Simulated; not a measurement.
# Ba2O6TbSb, PBE: a self-consistent calculation at fixed positions

Program: an electronic-structure code (development build), plane waves with its own PAW datasets. The cell is strained, with displaced atoms. It was generated, and needn't be a real material.

## Input

Lengths are in Å, energies in eV and positions fractional. Keys for the starting density, mixing and convergence are left out.

```yaml
crystal:
  lattice:
    - [-0.00609, 4.28787, 4.29571]
    - [4.190998, 0.156614, 4.133006]
    - [4.295385, 4.229553, 0.052227]
  atoms:
    - { symbol: Ba, position: [0.24515, 0.259163, 0.242643] }
    - { symbol: Ba, position: [0.763789, 0.752673, 0.738923] }
    - { symbol: O, position: [0.762644, 0.235444, 0.245869] }
    - { symbol: O, position: [0.220872, 0.788484, 0.230694] }
    - { symbol: O, position: [0.247555, 0.763537, 0.769784] }
    - { symbol: O, position: [0.763468, 0.24405, 0.754754] }
    - { symbol: O, position: [0.230362, 0.245284, 0.762596] }
    - { symbol: O, position: [0.764553, 0.78124, 0.214747] }
    - { symbol: Tb, position: [0.485243, 0.51462, 0.507351] }
    - { symbol: Sb, position: [0.002385, 0.005923, 0.990012] }
kpoints:
  mp_grid: { grid: [4, 4, 4], shift: [0.0, 0.0, 0.5] }
magnetization:
  spin_polarized: false
scf:
  occupations: { method: fermi_dirac }
  lower_state_search: "off"
hamiltonian:
  pseudopotentials: { kind: paw }
  xc: pbe
basis:
  ecutwfc: 420
```

## Result

- Free energy: -31736.9038 eV per cell, -3173.6904 eV per atom (its zero depends on the PAW datasets)
- Energy extrapolated to zero smearing: -31736.4652 eV per cell
- Valence electrons: 90
- k-points at the start of the run: 32
- Spin: not polarised

Electrons near each atom are the smooth valence density's integral over a sphere (radii in Å: Ba 1.40, O 0.95, Tb 1.40, Sb 1.40). The spheres may overlap, only waves up to 11 Å⁻¹ are summed, and the values aren't ionic charges.

| Atom | Electrons |
|---|---|
| Ba 1 | 7.37 |
| Ba 2 | 7.38 |
| O 3 | 5.68 |
| O 4 | 5.75 |
| O 5 | 5.75 |
| O 6 | 5.73 |
| O 7 | 5.74 |
| O 8 | 5.73 |
| Tb 9 | 17.13 |
| Sb 10 | 14.15 |

Long-wave Fourier components of the smooth valence density, as its integral over the cell times exp(-iG·r), in electrons:

| h k l | d, Å | Re | Im |
|---|---|---|---|
| 1 0 0 | 4.942 | 0.41 | -1.49 |
| 1 1 1 | 4.933 | -1.09 | 0.68 |
| 0 0 1 | 4.848 | -0.42 | 1.48 |
| 0 1 0 | 4.691 | -0.05 | 0.69 |
| 0 1 1 | 4.244 | 24.7 | -2.17 |
| 1 1 0 | 4.183 | 24.9 | 0.00 |
| 1 0 1 | 4.175 | 24.8 | -0.07 |
| 2 1 1 | 3.035 | 18.5 | -1.29 |
| 1 0 -1 | 3.020 | 18.4 | 0.72 |
| 1 1 2 | 3.013 | 18.4 | 1.40 |
| 1 -1 0 | 2.941 | 17.9 | 2.26 |
| 1 2 1 | 2.940 | 17.8 | -1.71 |
| 0 1 -1 | 2.881 | 17.8 | 1.11 |
| 0 1 2 | 2.576 | -2.48 | 2.84 |

This state isn't known to be the ground state.
